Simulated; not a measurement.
# N4Be4Ca2, PBE: a self-consistent calculation at fixed positions

Program: an electronic-structure code (development build), plane waves with its own PAW datasets. The cell matches entry 1535033 of the Crystallography Open Database, at 1.014 times its volume per atom.

## Input

Lengths are in Å, energies in eV and positions fractional. Keys for the starting density, mixing and convergence are left out.

```yaml
crystal:
  lattice:
    - [-2.793495, 2.793495, 3.455615]
    - [2.793495, -2.793495, 3.455615]
    - [2.793495, 2.793495, -3.455615]
  atoms:
    - { symbol: "N", position: [0.3312, 0.8312, 0.1624] }
    - { symbol: "N", position: [0.8312, 0.6688, 0.5] }
    - { symbol: "N", position: [0.6688, 0.1688, 0.8376] }
    - { symbol: "N", position: [0.1688, 0.3312, 0.5] }
    - { symbol: Be, position: [0.8794, 0.3794, 0.2588] }
    - { symbol: Be, position: [0.3794, 0.1206, 0.5] }
    - { symbol: Be, position: [0.1206, 0.6206, 0.7412] }
    - { symbol: Be, position: [0.6206, 0.8794, 0.5] }
    - { symbol: Ca, position: [0.25, 0.25, 0.0] }
    - { symbol: Ca, position: [0.75, 0.75, 0.0] }
kpoints:
  mp_grid: { grid: [4, 4, 5], shift: [0.0, 0.0, 0.0] }
magnetization:
  spin_polarized: false
scf:
  occupations: { method: fermi_dirac }
  lower_state_search: "off"
hamiltonian:
  pseudopotentials: { kind: paw }
  xc: pbe
basis:
  ecutwfc: 420
```

## Result

- Free energy: -5551.5671 eV per cell, -555.1567 eV per atom (its zero depends on the PAW datasets)
- Energy extrapolated to zero smearing: -5551.5671 eV per cell
- Valence electrons: 48
- k-points at the start of the run: 27
- Spin: not polarised

Electrons near each atom are the smooth valence density's integral over a sphere (radii in Å: N 1.02, Be 1.31, Ca 1.40). The spheres may overlap, only waves up to 11 Å⁻¹ are summed, and the values aren't ionic charges.

| Atom | Electrons |
|---|---|
| N 1 | 5.06 |
| N 2 | 5.06 |
| N 3 | 5.06 |
| N 4 | 5.06 |
| Be 5 | 3.86 |
| Be 6 | 3.86 |
| Be 7 | 3.86 |
| Be 8 | 3.86 |
| Ca 9 | 8.52 |
| Ca 10 | 8.52 |

Long-wave Fourier components of the smooth valence density, as its integral over the cell times exp(-iG·r), in electrons:

| h k l | d, Å | Re | Im |
|---|---|---|---|
| 0 0 1 | 3.951 | 7.73 | 0.00 |
| 1 -1 0 | 3.951 | 7.73 | 0.00 |
| 1 1 -1 | 3.456 | 6.37 | 0.00 |
| 1 -1 1 | 2.793 | 3.73 | 0.00 |
| 1 -1 -1 | 2.793 | 3.73 | 0.00 |
| 0 2 -1 | 2.601 | -13.7 | 0.00 |
| 1 1 0 | 2.601 | -13.7 | 0.00 |
| 1 1 -2 | 2.601 | -13.7 | 0.00 |
| 2 0 -1 | 2.601 | -13.7 | 0.00 |
| 1 0 1 | 2.350 | -7.46 | 0.00 |
| 0 1 1 | 2.350 | 7.46 | 0.00 |
| 0 1 -2 | 2.350 | -7.46 | 0.00 |
| 1 0 -2 | 2.350 | 7.46 | 0.00 |
| 1 -2 0 | 2.350 | -7.46 | 0.00 |

This state isn't known to be the ground state.
